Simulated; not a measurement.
# B2Cu2Lu2, r2SCANh: a self-consistent calculation at fixed positions

Program: an electronic-structure code (development build), plane waves with its own PAW datasets. The cell is a known structure type with other elements put in, then strained and with its atoms displaced. It was generated, and needn't be a real material.

## Input

Lengths are in Å, energies in eV and positions fractional. Keys for the starting density, mixing and convergence are left out.

```yaml
crystal:
  lattice:
    - [1.96131, 3.396258, 8.2e-05]
    - [-1.956681, 3.393586, 0.00053]
    - [-0.000764, 0.000603, 6.679235]
  atoms:
    - { symbol: B, position: [0.330692, 0.381709, 0.742022] }
    - { symbol: B, position: [0.686526, 0.652936, 0.244197] }
    - { symbol: Cu, position: [0.368744, 0.323805, 0.259411] }
    - { symbol: Cu, position: [0.670299, 0.649555, 0.758702] }
    - { symbol: Lu, position: [0.998817, 0.004093, 0.969347] }
    - { symbol: Lu, position: [0.982541, 0.017247, 0.502754] }
kpoints:
  mp_grid: { grid: [3, 3, 2], shift: [0, 0, 0] }
magnetization:
  spin_polarized: false
scf:
  occupations: { method: fermi_dirac }
hamiltonian:
  pseudopotentials: { kind: paw }
  xc: r2scanh
basis:
  ecutwfc: 500
```

## Result

The hybrid ran on the mesh above. Its free energy and density were then corrected to a 5×5×3 mesh, by adding the change that an r2SCAN run showed between the two meshes.

- Free energy: -43057.8592 eV per cell, -7176.3099 eV per atom (its zero depends on the PAW datasets)
- Valence electrons: 94
- k-points at the start of the run: 10
- Spin: not polarised

Electrons near each atom are the smooth valence density's integral over a sphere (radii in Å: B 1.15, Cu 1.40, Lu 1.40). The spheres may overlap, only waves up to 11 Å⁻¹ are summed, and the values aren't ionic charges.

| Atom | Electrons |
|---|---|
| B 1 | 2.68 |
| B 2 | 2.56 |
| Cu 3 | 18.84 |
| Cu 4 | 19.06 |
| Lu 5 | 22.96 |
| Lu 6 | 22.92 |

Long-wave Fourier components of the smooth valence density, as its integral over the cell times exp(-iG·r), in electrons:

| h k l | d, Å | Re | Im |
|---|---|---|---|
| 0 0 1 | 6.679 | -0.53 | 4.76 |
| 1 0 0 | 3.396 | 17.4 | 4.42 |
| 1 1 0 | 3.395 | 23.5 | 0.41 |
| 0 1 0 | 3.392 | 18.5 | -3.59 |
| 0 0 2 | 3.340 | 1.40 | 9.45 |
| 1 0 -1 | 3.027 | 21.1 | -6.67 |
| 1 0 1 | 3.027 | -21.1 | 6.07 |
| 1 1 1 | 3.027 | 24.1 | 0.98 |
| 1 1 -1 | 3.026 | -24.8 | -4.97 |
| 0 1 1 | 3.024 | -23.0 | 4.20 |
| 0 1 -1 | 3.024 | 22.4 | 1.69 |
| 1 0 -2 | 2.381 | 43.8 | -3.53 |
| 1 1 2 | 2.381 | 38.8 | 3.17 |
| 1 0 2 | 2.381 | 43.6 | 3.19 |

This state isn't known to be the ground state.
